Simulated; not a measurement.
# Ga2Ni2O, LDA with spin-orbit coupling: a self-consistent calculation at fixed positions

Program: an electronic-structure code (development build), plane waves with its own PAW datasets. The cell is a known structure type with other elements put in, at an estimated volume. It was generated, and needn't be a real material.

## Input

Lengths are in Å, energies in eV and positions fractional. Keys for the starting density, mixing and convergence are left out.

```yaml
crystal:
  lattice:
    - [0.0, 3.682498, 0.0]
    - [3.682498, 0.0, 0.0]
    - [1.841249, 1.841249, -4.476993]
  atoms:
    - { symbol: Ga, position: [0.375, 0.375, 0.25] }
    - { symbol: Ga, position: [0.625, 0.625, 0.75] }
    - { symbol: Ni, position: [0.75, 0.25, 0.5] }
    - { symbol: Ni, position: [0.25, 0.75, 0.5] }
    - { symbol: O, position: [0.0, 0.0, 0.0] }
kpoints:
  mp_grid: { grid: [5, 5, 4], shift: [0.0, 0.0, 0.5] }
magnetization:
  noncollinear: true
  spin_orbit: true
scf:
  occupations: { method: fermi_dirac }
hamiltonian:
  pseudopotentials: { kind: paw_fr }
  xc: lda
basis:
  ecutwfc: 420
```

## Result

- Free energy: -19511.6133 eV per cell, -3902.3227 eV per atom (its zero depends on the PAW datasets)
- Energy extrapolated to zero smearing: -19511.5556 eV per cell
- Valence electrons: 68
- k-points at the start of the run: 30
- Spin: spinor wavefunctions, with every site's spin moment under 0.01 μB

Electrons near each atom are the smooth valence density's integral over a sphere (radii in Å: Ga 1.40, Ni 1.38, O 0.95). The spheres may overlap, only waves up to 11 Å⁻¹ are summed, and the values aren't ionic charges.

| Atom | Electrons |
|---|---|
| Ga 1 | 12.92 |
| Ga 2 | 12.92 |
| Ni 3 | 18.33 |
| Ni 4 | 18.33 |
| O 5 | 5.27 |

Long-wave Fourier components of the smooth valence density, as its integral over the cell times exp(-iG·r), in electrons:

| h k l | d, Å | Re | Im |
|---|---|---|---|
| 0 0 1 | 4.477 | -26.1 | 0.00 |
| 0 1 0 | 3.406 | -8.91 | 0.00 |
| 0 1 1 | 3.406 | -8.91 | 0.00 |
| 1 0 0 | 3.406 | -8.91 | 0.00 |
| 1 0 1 | 3.406 | -8.91 | 0.00 |
| 1 1 1 | 2.604 | -4.62 | 0.00 |
| 1 -1 0 | 2.604 | -4.62 | 0.00 |
| 0 1 2 | 2.319 | 14.5 | 0.00 |
| 0 1 -1 | 2.319 | 14.5 | 0.00 |
| 1 0 2 | 2.319 | 14.5 | 0.00 |
| 1 0 -1 | 2.319 | 14.5 | 0.00 |
| 1 1 0 | 2.251 | 26.3 | 0.00 |
| 1 1 2 | 2.251 | 26.3 | 0.00 |
| 1 -1 1 | 2.251 | 26.3 | 0.00 |

This state isn't known to be the ground state.
